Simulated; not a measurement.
# O3VCu, PBE0: a self-consistent calculation at fixed positions

Program: an electronic-structure code (development build), plane waves with its own PAW datasets. The cell matches entry 1526340 of the Crystallography Open Database, at 0.984 times its volume per atom.

## Input

Lengths are in Å, energies in eV and positions fractional. Keys for the starting density, mixing and convergence are left out.

```yaml
crystal:
  lattice:
    - [4.93797344, 0.0, 0.0]
    - [2.36140681, 4.82663381, 0.0]
    - [-2.39335454, 1.14053998, 4.10776012]
  atoms:
    - { symbol: O, position: [0.3546, 0.2248, 0.9717] }
    - { symbol: V, position: [0.2087, 0.9368, 0.852], spin: 2.0 }
    - { symbol: O, position: [0.0112, 0.7636, 0.5628] }
    - { symbol: O, position: [0.2734, 0.7679, 0.2073] }
    - { symbol: Cu, position: [0.2214, 0.429, 0.3612], spin: -1.0 }
kpoints:
  mp_grid: { grid: [5, 4, 5], shift: [0, 0, 0] }
magnetization:
  spin_polarized: true
scf:
  occupations: { method: gaussian, width: 0.1119 }
hamiltonian:
  pseudopotentials: { kind: paw }
  xc: pbe0
basis:
  ecutwfc: 420
```

## Result

- Free energy: -11232.3992 eV per cell, -2246.4798 eV per atom (its zero depends on the PAW datasets)
- Energy extrapolated to zero smearing: -11232.3992 eV per cell
- Valence electrons: 50
- k-points at the start of the run: 51
- Spin: collinear
- Total spin moment of the cell: about 0.0 μB

Electrons near each atom are the smooth valence density's integral over a sphere (radii in Å: O 0.95, V 1.40, Cu 1.40). The spheres may overlap, only waves up to 11 Å⁻¹ are summed, and the values aren't ionic charges. The spin moments are the program's own, from other spheres that don't overlap.

| Atom | Electrons | Spin moment, μB |
|---|---|---|
| O 1 | 5.48 | -0.27 |
| V 2 | 12.81 | 0.87 |
| O 3 | 5.57 | -0.28 |
| O 4 | 5.58 | -0.29 |
| Cu 5 | 17.81 | -0.55 |

Long-wave Fourier components of the smooth valence density, as the integral over the cell of the density times exp(-iG·r), in electrons:

| h k l | d, Å | Re | Im |
|---|---|---|---|
| 0 1 0 | 4.651 | -3.59 | 2.34 |
| 0 0 1 | 4.108 | -2.69 | -6.65 |
| 1 0 -1 | 4.068 | 0.13 | -2.69 |
| 1 1 0 | 4.068 | -2.21 | 11.8 |
| 1 0 0 | 3.727 | 6.38 | -33.6 |
| 1 1 -1 | 3.607 | -6.38 | -21.1 |
| 0 1 1 | 3.592 | 10.3 | 15.2 |
| 0 1 -1 | 2.737 | 16.6 | -16.2 |
| 1 -1 -1 | 2.707 | -19.8 | -13.1 |
| 1 2 0 | 2.660 | 17.4 | -1.47 |
| 1 1 1 | 2.480 | 14.5 | -6.76 |
| 2 1 -1 | 2.468 | -13.0 | -4.28 |
| 1 0 -2 | 2.444 | -18.1 | 3.53 |
| 1 -1 0 | 2.384 | 1.35 | -0.54 |

This state isn't known to be the ground state. A hybrid can settle in a wrong state on a partly filled d or f shell, so these values are doubtful.
